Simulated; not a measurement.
# Ti4N4Br4, PBE: a self-consistent calculation at fixed positions

Program: an electronic-structure code (development build), plane waves with its own PAW datasets. The cell is strained, with displaced atoms. It was generated, and needn't be a real material.

## Input

Lengths are in Å, energies in eV and positions fractional. Keys for the starting density, mixing and convergence are left out.

```yaml
crystal:
  lattice:
    - [3.86648, 3.333981, -0.006276]
    - [-3.878066, 3.347567, 0.026657]
    - [-0.034937, 0.025352, 8.186173]
  atoms:
    - { symbol: Ti, position: [0.242183, 0.250093, 0.089367] }
    - { symbol: Ti, position: [0.73983, 0.754519, 0.082268] }
    - { symbol: Ti, position: [0.74119, 0.253626, 0.911072] }
    - { symbol: Ti, position: [0.284948, 0.769289, 0.922118] }
    - { symbol: "N", position: [0.006792, 0.982503, 0.948174] }
    - { symbol: "N", position: [0.485577, 0.474605, 0.953505] }
    - { symbol: "N", position: [0.476457, 0.016327, 0.063274] }
    - { symbol: "N", position: [0.005205, 0.479098, 0.034566] }
    - { symbol: Br, position: [0.015938, 0.012366, 0.335579] }
    - { symbol: Br, position: [0.491049, 0.474632, 0.338174] }
    - { symbol: Br, position: [0.506027, 0.977606, 0.648907] }
    - { symbol: Br, position: [0.989983, 0.513467, 0.7008] }
kpoints:
  mp_grid: { grid: [4, 4, 3], shift: [0.5, 0.0, 0.5] }
magnetization:
  spin_polarized: false
scf:
  occupations: { method: fermi_dirac }
  lower_state_search: "off"
hamiltonian:
  pseudopotentials: { kind: paw }
  xc: pbe
basis:
  ecutwfc: 420
```

## Result

- Free energy: -22681.7785 eV per cell, -1890.1482 eV per atom (its zero depends on the PAW datasets)
- Energy extrapolated to zero smearing: -22681.7772 eV per cell
- Valence electrons: 96
- k-points at the start of the run: 24
- Spin: not polarised

Electrons near each atom are the smooth valence density's integral over a sphere (radii in Å: Ti 1.40, N 1.02, Br 1.40). The spheres may overlap, only waves up to 11 Å⁻¹ are summed, and the values aren't ionic charges.

| Atom | Electrons |
|---|---|
| Ti 1 | 12.22 |
| Ti 2 | 11.34 |
| Ti 3 | 11.76 |
| Ti 4 | 11.87 |
| N 5 | 4.99 |
| N 6 | 5.11 |
| N 7 | 5.12 |
| N 8 | 5.04 |
| Br 9 | 6.10 |
| Br 10 | 6.09 |
| Br 11 | 6.06 |
| Br 12 | 6.18 |

Long-wave Fourier components of the smooth valence density, as the integral over the cell of the density times exp(-iG·r), in electrons:

| h k l | d, Å | Re | Im |
|---|---|---|---|
| 0 0 1 | 8.186 | 43.8 | 0.03 |
| 0 1 0 | 5.067 | 1.25 | -1.42 |
| 1 0 0 | 5.050 | -2.69 | -1.49 |
| 0 1 1 | 4.329 | -2.32 | -1.72 |
| 1 0 -1 | 4.300 | 1.47 | -1.41 |
| 1 0 1 | 4.296 | -2.78 | -0.66 |
| 0 1 -1 | 4.289 | 1.37 | 0.43 |
| 0 0 2 | 4.093 | 21.5 | 0.88 |
| 1 -1 0 | 3.872 | 0.21 | -0.24 |
| 1 -1 -1 | 3.512 | -0.69 | 24.2 |
| 1 -1 1 | 3.489 | -0.34 | -23.9 |
| 1 1 0 | 3.341 | -0.63 | -2.59 |
| 0 1 2 | 3.200 | 2.23 | -1.06 |
| 1 0 -2 | 3.181 | -1.75 | -1.81 |

This state isn't known to be the ground state.
